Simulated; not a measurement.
# SeLu, a composed functional: a self-consistent calculation at fixed positions

Program: an electronic-structure code (development build), plane waves with its own PAW datasets. The cell matches entry 1538176 of the Crystallography Open Database, at 1.024 times its volume per atom.

## Input

Lengths are in Å, energies in eV and positions fractional. Keys for the starting density, mixing and convergence are left out.

```yaml
crystal:
  lattice:
    - [0.0, 2.809665, 2.809665]
    - [2.809665, 0.0, 2.809665]
    - [2.809665, 2.809665, 0.0]
  atoms:
    - { symbol: Se, position: [0.5, 0.5, 0.5] }
    - { symbol: Lu, position: [0.0, 0.0, 0.0] }
kpoints:
  mp_grid: { grid: [6, 6, 6], shift: [0.0, 0.0, 0.0] }
magnetization:
  spin_polarized: false
scf:
  occupations: { method: cold, width: 0.2759 }
  lower_state_search: "off"
hamiltonian:
  pseudopotentials: { kind: paw }
  xc: { exchange: r2scan, correlation: pbesol }
basis:
  ecutwfc: 500
```

## Result

- Free energy: -20243.2247 eV per cell, -10121.6124 eV per atom (its zero depends on the PAW datasets)
- Energy extrapolated to zero smearing: -20243.2260 eV per cell
- Valence electrons: 41
- k-points at the start of the run: 16
- Spin: not polarised

Electrons near each atom are the smooth valence density's integral over a sphere (radii in Å: Se 1.40, Lu 1.40). The spheres may overlap, only waves up to 11 Å⁻¹ are summed, and the values aren't ionic charges.

| Atom | Electrons |
|---|---|
| Se 1 | 15.33 |
| Lu 2 | 22.90 |

Long-wave Fourier components of the smooth valence density, as its integral over the cell times exp(-iG·r), in electrons:

| h k l | d, Å | Re | Im |
|---|---|---|---|
| 0 0 1 | 3.244 | 6.45 | 0.00 |
| 0 1 0 | 3.244 | 6.45 | 0.00 |
| 1 0 0 | 3.244 | 6.45 | 0.00 |
| 1 1 1 | 3.244 | 6.45 | 0.00 |
| 0 1 1 | 2.810 | 26.9 | 0.00 |
| 1 0 1 | 2.810 | 26.9 | 0.00 |
| 1 1 0 | 2.810 | 26.9 | 0.00 |
| 0 1 -1 | 1.987 | 20.2 | 0.00 |
| 1 0 -1 | 1.987 | 20.2 | 0.00 |
| 1 1 2 | 1.987 | 20.2 | 0.00 |
| 1 2 1 | 1.987 | 20.2 | 0.00 |
| 1 -1 0 | 1.987 | 20.2 | 0.00 |
| 2 1 1 | 1.987 | 20.2 | 0.00 |
| 0 1 2 | 1.694 | 3.91 | 0.00 |

This state isn't known to be the ground state.
